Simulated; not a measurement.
# WSr2O12Co2Eu2Mo, PBE: a self-consistent calculation at fixed positions

Program: an electronic-structure code (development build), plane waves with its own PAW datasets. The cell is a stack of two films. It was generated, and needn't be a real material.

## Input

Lengths are in Å, energies in eV and positions fractional. Keys for the starting density, mixing and convergence are left out.

```yaml
crystal:
  lattice:
    - [5.420432, 0.083997, -0.095869]
    - [2.637473, -4.941787, -0.017316]
    - [-0.166721, -0.061485, 9.851858]
  atoms:
    - { symbol: W, position: [0.719697, 0.976671, 0.174849] }
    - { symbol: Sr, position: [0.083267, 0.327795, 0.301424] }
    - { symbol: Sr, position: [0.395043, 0.645577, 0.064125] }
    - { symbol: O, position: [0.873345, 0.142211, 0.069295] }
    - { symbol: O, position: [0.038385, 0.801194, 0.304377] }
    - { symbol: O, position: [0.557279, 0.797524, 0.304339] }
    - { symbol: O, position: [0.400804, 0.154957, 0.046894] }
    - { symbol: O, position: [0.599189, 0.3031, 0.303539] }
    - { symbol: O, position: [0.909482, 0.581863, 0.064518] }
    - { symbol: Co, position: [0.391972, 0.639665, 0.418598] }
    - { symbol: Eu, position: [0.974352, 0.949498, 0.554121] }
    - { symbol: Eu, position: [0.644762, 0.612141, 0.768443] }
    - { symbol: Co, position: [0.947695, 0.943853, 0.899749] }
    - { symbol: Mo, position: [0.293502, 0.312035, 0.685656] }
    - { symbol: O, position: [0.000485, 0.431677, 0.546397] }
    - { symbol: O, position: [0.474982, 0.957924, 0.542493] }
    - { symbol: O, position: [0.630905, 0.105504, 0.784306] }
    - { symbol: O, position: [0.1582, 0.610637, 0.784193] }
    - { symbol: O, position: [0.125281, 0.106384, 0.764296] }
    - { symbol: O, position: [0.468797, 0.424528, 0.555125] }
kpoints:
  mp_grid: { grid: [4, 4, 2], shift: [0.5, 0.5, 0.0] }
magnetization:
  spin_polarized: false
scf:
  occupations: { method: fermi_dirac }
  lower_state_search: "off"
hamiltonian:
  pseudopotentials: { kind: paw }
  xc: pbe
basis:
  ecutwfc: 420
```

## Result

- Free energy: -57016.8841 eV per cell, -2850.8442 eV per atom (its zero depends on the PAW datasets)
- Energy extrapolated to zero smearing: -57015.9050 eV per cell
- Valence electrons: 188
- k-points at the start of the run: 16
- Spin: not polarised

Electrons near each atom are the smooth valence density's integral over a sphere (radii in Å: W 1.40, Sr 1.40, O 0.95, Co 1.39, Eu 1.40, Mo 1.40). The spheres may overlap, only waves up to 11 Å⁻¹ are summed, and the values aren't ionic charges.

| Atom | Electrons |
|---|---|
| W 1 | 12.94 |
| Sr 2 | 8.06 |
| Sr 3 | 8.07 |
| O 4 | 5.74 |
| O 5 | 5.72 |
| O 6 | 5.64 |
| O 7 | 5.59 |
| O 8 | 5.63 |
| O 9 | 5.51 |
| Co 10 | 17.50 |
| Eu 11 | 14.69 |
| Eu 12 | 14.66 |
| Co 13 | 16.93 |
| Mo 14 | 13.92 |
| O 15 | 5.66 |
| O 16 | 5.52 |
| O 17 | 5.72 |
| O 18 | 5.79 |
| O 19 | 5.67 |
| O 20 | 5.81 |

Long-wave Fourier components of the smooth valence density, as its integral over the cell times exp(-iG·r), in electrons:

| h k l | d, Å | Re | Im |
|---|---|---|---|
| 0 0 1 | 9.847 | -11.2 | 10.2 |
| 0 1 0 | 4.982 | 8.84 | 12.8 |
| 0 0 2 | 4.923 | -7.07 | -0.14 |
| 1 0 0 | 4.819 | 0.72 | 1.08 |
| 1 1 0 | 4.700 | 19.7 | 18.7 |
| 0 1 1 | 4.466 | 22.3 | -1.82 |
| 0 1 -1 | 4.425 | 8.96 | -2.24 |
| 1 0 -1 | 4.392 | 6.47 | 10.6 |
| 1 1 -1 | 4.282 | -5.88 | 8.76 |
| 1 0 1 | 4.268 | 17.2 | 28.6 |
| 1 1 1 | 4.202 | -4.58 | 5.52 |
| 0 1 2 | 3.522 | -13.1 | 3.75 |
| 1 0 -2 | 3.508 | 4.67 | -9.17 |
| 0 1 -2 | 3.482 | 25.3 | 10.5 |

This state isn't known to be the ground state.
